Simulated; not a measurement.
# Sn4Tl2Al2, a composed functional: a self-consistent calculation at fixed positions

Program: an electronic-structure code (development build), plane waves with its own PAW datasets. The cell is a known structure type with other elements put in, at an estimated volume. It was generated, and needn't be a real material.

## Input

Lengths are in Å, energies in eV and positions fractional. Keys for the starting density, mixing and convergence are left out.

```yaml
crystal:
  lattice:
    - [3.201513, 5.545178, 0.0]
    - [-3.201513, 5.545178, 0.0]
    - [-3.201513, 1.848389, 5.501898]
  atoms:
    - { symbol: Sn, position: [0.5, 0.5, 0.0] }
    - { symbol: Sn, position: [0.0, 0.5, 0.0] }
    - { symbol: Sn, position: [0.5, 0.0, 0.0] }
    - { symbol: Sn, position: [0.5, 0.0, 0.5] }
    - { symbol: Tl, position: [0.123, 0.754, 0.369] }
    - { symbol: Tl, position: [0.877, 0.246, 0.631] }
    - { symbol: Al, position: [0.381, 0.238, 0.143] }
    - { symbol: Al, position: [0.619, 0.762, 0.857] }
kpoints:
  mp_grid: { grid: [2, 3, 2], shift: [0, 0, 0] }
magnetization:
  spin_polarized: false
scf:
  occupations: { method: fermi_dirac }
hamiltonian:
  pseudopotentials: { kind: paw }
  xc: { exchange: pbesol, correlation: pbesol, exx: { coeff: 0.193 } }
basis:
  ecutwfc: 420
```

## Result

The hybrid ran on the mesh above. Its free energy and density were then corrected to a 4×4×3 mesh, by adding the change that a PBEsol run showed between the two meshes.

- Free energy: -47559.3088 eV per cell, -5944.9136 eV per atom (its zero depends on the PAW datasets)
- Valence electrons: 88
- k-points at the start of the run: 8
- Spin: not polarised

Electrons near each atom are the smooth valence density's integral over a sphere (radii in Å: Sn 1.40, Tl 1.40, Al 1.40). The spheres may overlap, only waves up to 11 Å⁻¹ are summed, and the values aren't ionic charges.

| Atom | Electrons |
|---|---|
| Sn 1 | 12.95 |
| Sn 2 | 12.95 |
| Sn 3 | 12.93 |
| Sn 4 | 13.00 |
| Tl 5 | 11.16 |
| Tl 6 | 11.16 |
| Al 7 | 5.07 |
| Al 8 | 5.07 |

Long-wave Fourier components of the smooth valence density, as its integral over the cell times exp(-iG·r), in electrons:

| h k l | d, Å | Re | Im |
|---|---|---|---|
| 0 0 1 | 5.502 | 11.4 | 0.00 |
| 0 1 1 | 5.256 | -10.9 | 0.00 |
| 1 1 0 | 5.256 | -10.9 | 0.00 |
| 1 0 0 | 5.256 | -10.9 | 0.00 |
| 1 0 -1 | 4.603 | 0.74 | 0.00 |
| 0 1 0 | 4.603 | 0.72 | 0.00 |
| 1 1 1 | 4.603 | 0.75 | 0.00 |
| 0 1 2 | 3.310 | -17.0 | 0.00 |
| 1 1 -1 | 3.310 | -16.9 | 0.00 |
| 1 0 1 | 3.310 | -16.8 | 0.00 |
| 1 2 1 | 3.201 | 16.3 | 0.00 |
| 1 -1 -1 | 3.201 | 16.3 | 0.00 |
| 2 1 0 | 3.201 | 16.3 | 0.00 |
| 1 0 -2 | 2.837 | -24.4 | 0.00 |

This state isn't known to be the ground state.
